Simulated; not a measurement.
# Ag2Li2Sb2, PBE: a self-consistent calculation at fixed positions

Program: an electronic-structure code (development build), plane waves with its own PAW datasets. The cell is a known structure type with other elements put in, then strained and with its atoms displaced. It was generated, and needn't be a real material.

## Input

Lengths are in Å, energies in eV and positions fractional. Keys for the starting density, mixing and convergence are left out.

```yaml
crystal:
  lattice:
    - [4.359545, 0.031164, 0.180136]
    - [-2.152783, 3.781973, -0.022813]
    - [0.292234, 0.125987, 7.601853]
  atoms:
    - { symbol: Ag, position: [0.290384, 0.63839, 0.004202] }
    - { symbol: Ag, position: [0.662914, 0.36926, 0.501151] }
    - { symbol: Li, position: [0.982726, 0.000197, 0.157008] }
    - { symbol: Li, position: [0.014885, 0.013026, 0.645846] }
    - { symbol: Sb, position: [0.384913, 0.718652, 0.387269] }
    - { symbol: Sb, position: [0.657277, 0.280518, 0.858768] }
kpoints:
  mp_grid: { grid: [5, 5, 3], shift: [0.5, 0.0, 0.0] }
magnetization:
  spin_polarized: false
scf:
  occupations: { method: fermi_dirac }
  lower_state_search: "off"
hamiltonian:
  pseudopotentials: { kind: paw }
  xc: pbe
basis:
  ecutwfc: 420
```

## Result

- Free energy: -28560.4731 eV per cell, -4760.0789 eV per atom (its zero depends on the PAW datasets)
- Energy extrapolated to zero smearing: -28560.4239 eV per cell
- Valence electrons: 74
- k-points at the start of the run: 38
- Spin: not polarised

Electrons near each atom are the smooth valence density's integral over a sphere (radii in Å: Ag 1.40, Li 1.40, Sb 1.40). The spheres may overlap, only waves up to 11 Å⁻¹ are summed, and the values aren't ionic charges.

| Atom | Electrons |
|---|---|
| Ag 1 | 18.14 |
| Ag 2 | 18.28 |
| Li 3 | 2.61 |
| Li 4 | 2.69 |
| Sb 5 | 13.21 |
| Sb 6 | 13.15 |

Long-wave Fourier components of the smooth valence density, as its integral over the cell times exp(-iG·r), in electrons:

| h k l | d, Å | Re | Im |
|---|---|---|---|
| 0 0 1 | 7.580 | -1.90 | 1.25 |
| 0 1 0 | 3.796 | -19.2 | 0.29 |
| 1 0 0 | 3.794 | -20.8 | 0.18 |
| 0 0 2 | 3.790 | 27.2 | 15.7 |
| 1 -1 0 | 3.754 | -20.9 | -0.17 |
| 1 0 1 | 3.516 | -5.00 | -14.3 |
| 0 1 1 | 3.440 | 14.9 | 7.17 |
| 1 -1 1 | 3.436 | 6.39 | 11.7 |
| 0 1 -1 | 3.349 | -13.3 | 7.32 |
| 1 -1 -1 | 3.297 | -16.0 | 15.6 |
| 1 0 -1 | 3.282 | 15.9 | -14.9 |
| 1 0 2 | 2.804 | -12.1 | -17.4 |
| 1 -1 2 | 2.739 | -11.4 | -12.2 |
| 0 1 2 | 2.728 | -16.4 | -2.58 |

This state isn't known to be the ground state.
